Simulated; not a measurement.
# TbAs, PBE: a self-consistent calculation at fixed positions

Program: an electronic-structure code (development build), plane waves with its own PAW datasets. The cell is a known structure type with other elements put in, then strained and with its atoms displaced. It was generated, and needn't be a real material.

## Input

Lengths are in Å, energies in eV and positions fractional. Keys for the starting density, mixing and convergence are left out.

```yaml
crystal:
  lattice:
    - [0.025888, 2.937642, 2.937205]
    - [2.919569, -0.008242, 2.971334]
    - [2.867306, 2.919509, 0.044021]
  atoms:
    - { symbol: Tb, position: [0.001434, 0.994985, 0.01232] }
    - { symbol: As, position: [0.498302, 0.484536, 0.502077] }
kpoints:
  mp_grid: { grid: [5, 5, 5], shift: [0.5, 0.0, 0.5] }
magnetization:
  spin_polarized: false
scf:
  occupations: { method: fermi_dirac }
  lower_state_search: "off"
hamiltonian:
  pseudopotentials: { kind: paw }
  xc: pbe
basis:
  ecutwfc: 420
```

## Result

- Free energy: -14797.5332 eV per cell, -7398.7666 eV per atom (its zero depends on the PAW datasets)
- Energy extrapolated to zero smearing: -14797.1280 eV per cell
- Valence electrons: 34
- k-points at the start of the run: 63
- Spin: not polarised

Electrons near each atom are the smooth valence density's integral over a sphere (radii in Å: Tb 1.40, As 1.40). The spheres may overlap, only waves up to 11 Å⁻¹ are summed, and the values aren't ionic charges.

| Atom | Electrons |
|---|---|
| Tb 1 | 16.85 |
| As 2 | 14.19 |

Long-wave Fourier components of the smooth valence density, as its integral over the cell times exp(-iG·r), in electrons:

| h k l | d, Å | Re | Im |
|---|---|---|---|
| 0 1 0 | 3.402 | 1.79 | -0.67 |
| 1 1 1 | 3.389 | 1.77 | -1.74 |
| 1 0 0 | 3.349 | 1.72 | -0.23 |
| 0 0 1 | 3.321 | 1.67 | -0.83 |
| 1 0 1 | 2.933 | 21.3 | -1.00 |
| 1 1 0 | 2.931 | 21.3 | 1.33 |
| 0 1 1 | 2.880 | 21.0 | 0.32 |
| 1 2 1 | 2.083 | 15.4 | 1.22 |
| 2 1 1 | 2.077 | 15.4 | 0.26 |
| 0 1 -1 | 2.070 | 15.3 | 1.69 |
| 1 -1 0 | 2.064 | 15.3 | -0.96 |
| 1 1 2 | 2.045 | 15.1 | -0.45 |
| 1 0 -1 | 2.027 | 15.0 | 0.71 |
| 2 2 1 | 1.778 | 0.39 | -1.48 |

This state isn't known to be the ground state.
